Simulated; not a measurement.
# P2YbRb, a composed functional: a self-consistent calculation at fixed positions

Program: an electronic-structure code (development build), plane waves with its own PAW datasets. The cell is a known structure type with other elements put in, at an estimated volume. It was generated, and needn't be a real material.

## Input

Lengths are in Å, energies in eV and positions fractional. Keys for the starting density, mixing and convergence are left out.

```yaml
crystal:
  lattice:
    - [2.034675, 3.524157, 0.0]
    - [-2.034675, 3.524157, 0.0]
    - [-2.034675, 1.174716, 7.313876]
  atoms:
    - { symbol: P, position: [0.2345, 0.531, 0.7035] }
    - { symbol: P, position: [0.7655, 0.469, 0.2965] }
    - { symbol: Yb, position: [0.5, 0.0, 0.5] }
    - { symbol: Rb, position: [0.0, 0.0, 0.0] }
kpoints:
  mp_grid: { grid: [3, 3, 2], shift: [0, 0, 0] }
magnetization:
  spin_polarized: false
scf:
  occupations: { method: fermi_dirac, width: 0.0401 }
hamiltonian:
  pseudopotentials: { kind: paw }
  xc: { exchange: pbe, correlation: pbe, exx: { coeff: 0.331 } }
basis:
  ecutwfc: 420
```

## Result

The hybrid ran on the mesh above. Its free energy and density were then corrected to a 5×5×3 mesh, by adding the change that a PBE run showed between the two meshes.

- Free energy: -18573.6150 eV per cell, -4643.4038 eV per atom (its zero depends on the PAW datasets)
- Valence electrons: 43
- k-points at the start of the run: 8
- Spin: not polarised

Electrons near each atom are the smooth valence density's integral over a sphere (radii in Å: P 1.39, Yb 1.40, Rb 1.40). The spheres may overlap, only waves up to 11 Å⁻¹ are summed, and the values aren't ionic charges.

| Atom | Electrons |
|---|---|
| P 1 | 4.29 |
| P 2 | 4.29 |
| Yb 3 | 22.17 |
| Rb 4 | 7.54 |

Long-wave Fourier components of the smooth valence density, as its integral over the cell times exp(-iG·r), in electrons:

| h k l | d, Å | Re | Im |
|---|---|---|---|
| 0 0 1 | 7.314 | -17.0 | 0.00 |
| 0 0 2 | 3.657 | 19.1 | 0.00 |
| 1 1 0 | 3.480 | -12.4 | 0.00 |
| 1 0 0 | 3.480 | -12.4 | 0.00 |
| 0 1 1 | 3.480 | -12.4 | 0.00 |
| 0 1 0 | 3.355 | 18.0 | 0.00 |
| 1 0 -1 | 3.355 | 17.9 | 0.00 |
| 1 1 1 | 3.355 | 17.9 | 0.00 |
| 1 1 -1 | 2.965 | 23.6 | 0.00 |
| 0 1 2 | 2.965 | 23.6 | 0.00 |
| 1 0 1 | 2.965 | 23.6 | 0.00 |
| 0 1 -1 | 2.748 | -10.6 | 0.00 |
| 1 0 -2 | 2.748 | -10.6 | 0.00 |
| 1 1 2 | 2.748 | -10.6 | 0.00 |

This state isn't known to be the ground state.
